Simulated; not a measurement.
# ZrB2, LDA: a self-consistent calculation at fixed positions

Program: an electronic-structure code (development build), plane waves with its own PAW datasets. The cell matches entry 1510856 of the Crystallography Open Database, at 0.966 times its volume per atom.

## Input

Lengths are in Å, energies in eV and positions fractional. Keys for the starting density, mixing and convergence are left out.

```yaml
crystal:
  lattice:
    - [3.12812531, 0.0, 0.0]
    - [-1.56406266, 2.70903559, 0.0]
    - [0.0, 0.0, 3.47898929]
  atoms:
    - { symbol: Zr, position: [0.0, 0.0, 0.0] }
    - { symbol: B, position: [0.3333, 0.6667, 0.5] }
    - { symbol: B, position: [0.6666, 0.3333, 0.5] }
kpoints:
  mp_grid: { grid: [7, 7, 5], shift: [0.0, 0.0, 0.0] }
magnetization:
  spin_polarized: false
scf:
  occupations: { method: fermi_dirac }
  lower_state_search: "off"
hamiltonian:
  pseudopotentials: { kind: paw }
  xc: lda
basis:
  ecutwfc: 420
```

## Result

- Free energy: -4380.2556 eV per cell, -1460.0852 eV per atom (its zero depends on the PAW datasets)
- Energy extrapolated to zero smearing: -4380.2446 eV per cell
- Valence electrons: 18
- k-points at the start of the run: 48
- Spin: not polarised

Electrons near each atom are the smooth valence density's integral over a sphere (radii in Å: Zr 1.40, B 1.15). The spheres may overlap, only waves up to 11 Å⁻¹ are summed, and the values aren't ionic charges.

| Atom | Electrons |
|---|---|
| Zr 1 | 10.50 |
| B 2 | 3.31 |
| B 3 | 3.31 |

Long-wave Fourier components of the smooth valence density, as its integral over the cell times exp(-iG·r), in electrons:

| h k l | d, Å | Re | Im |
|---|---|---|---|
| 0 0 1 | 3.479 | 3.59 | 0.00 |
| 1 0 0 | 2.709 | 4.00 | 0.00 |
| 1 -1 0 | 2.709 | 4.00 | 0.00 |
| 0 1 0 | 2.709 | 4.00 | 0.00 |
| 1 0 1 | 2.137 | 4.26 | 0.00 |
| 1 0 -1 | 2.137 | 4.26 | 0.00 |
| 1 -1 1 | 2.137 | 4.26 | 0.00 |
| 1 -1 -1 | 2.137 | 4.26 | 0.00 |
| 0 1 1 | 2.137 | 4.26 | 0.00 |
| 0 1 -1 | 2.137 | 4.26 | 0.00 |
| 0 0 2 | 1.740 | 2.80 | 0.00 |
| 2 -1 0 | 1.564 | 1.82 | 0.00 |
| 1 1 0 | 1.564 | 1.82 | 0.00 |
| 1 -2 0 | 1.564 | 1.82 | 0.00 |

This state isn't known to be the ground state.
